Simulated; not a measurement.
# S7P2Hg2, a composed functional: a self-consistent calculation at fixed positions

Program: an electronic-structure code (development build), plane waves with its own PAW datasets. The cell is disordered. It was generated, and needn't be a real material.

## Input

Lengths are in Å, energies in eV and positions fractional. Keys for the starting density, mixing and convergence are left out.

```yaml
crystal:
  lattice:
    - [8.179498, 0.046117, 0.686014]
    - [0.422343, 5.802141, 0.489148]
    - [-0.848033, 0.271552, 5.984172]
  atoms:
    - { symbol: S, position: [0.417492, 0.200901, 0.308865] }
    - { symbol: S, position: [0.779978, 0.002494, 0.258985] }
    - { symbol: S, position: [0.506288, 0.914597, 0.972859] }
    - { symbol: S, position: [0.138296, 0.78357, 0.36031] }
    - { symbol: P, position: [0.3426, 0.328513, 0.736952] }
    - { symbol: P, position: [0.653221, 0.453381, 0.058436] }
    - { symbol: Hg, position: [0.039047, 0.215646, 0.984805] }
    - { symbol: Hg, position: [0.852072, 0.659138, 0.669732] }
    - { symbol: S, position: [0.692901, 0.19294, 0.664951] }
    - { symbol: S, position: [0.477344, 0.738467, 0.545219] }
    - { symbol: S, position: [0.190309, 0.737267, 0.89404] }
kpoints:
  mp_grid: { grid: [3, 3, 3], shift: [0.5, 0.5, 0.5] }
magnetization:
  spin_polarized: false
scf:
  occupations: { method: fermi_dirac }
  lower_state_search: "off"
hamiltonian:
  pseudopotentials: { kind: paw }
  xc: { exchange: { pbe: 0.65, slater: 0.35 }, correlation: pbe }
basis:
  ecutwfc: 420
```

## Result

- Free energy: -35018.7469 eV per cell, -3183.5224 eV per atom (its zero depends on the PAW datasets)
- Energy extrapolated to zero smearing: -35018.6022 eV per cell
- Valence electrons: 92
- k-points at the start of the run: 14
- Spin: not polarised

Electrons near each atom are the smooth valence density's integral over a sphere (radii in Å: S 1.32, P 1.39, Hg 1.40). The spheres may overlap, only waves up to 11 Å⁻¹ are summed, and the values aren't ionic charges.

| Atom | Electrons |
|---|---|
| S 1 | 4.81 |
| S 2 | 4.85 |
| S 3 | 4.80 |
| S 4 | 4.78 |
| P 5 | 3.70 |
| P 6 | 3.71 |
| Hg 7 | 18.37 |
| Hg 8 | 18.35 |
| S 9 | 4.84 |
| S 10 | 4.80 |
| S 11 | 4.82 |

Long-wave Fourier components of the smooth valence density, as the integral over the cell of the density times exp(-iG·r), in electrons:

| h k l | d, Å | Re | Im |
|---|---|---|---|
| 1 0 0 | 8.160 | 13.7 | 8.29 |
| 0 0 1 | 5.995 | 8.48 | 15.6 |
| 0 1 0 | 5.773 | 1.29 | 0.85 |
| 1 0 -1 | 4.994 | 19.8 | -16.9 |
| 1 1 0 | 4.932 | -10.0 | -6.77 |
| 1 0 1 | 4.683 | 2.17 | -2.11 |
| 1 -1 0 | 4.521 | 3.99 | -1.87 |
| 0 1 1 | 4.440 | -2.75 | -32.1 |
| 2 0 0 | 4.080 | 6.61 | 3.94 |
| 1 1 1 | 3.934 | 8.01 | -29.1 |
| 0 1 -1 | 3.925 | 15.0 | -8.30 |
| 1 -1 -1 | 3.866 | -5.57 | 16.2 |
| 1 1 -1 | 3.694 | 1.80 | -5.45 |
| 2 1 0 | 3.487 | -6.37 | -18.9 |

This state isn't known to be the ground state.
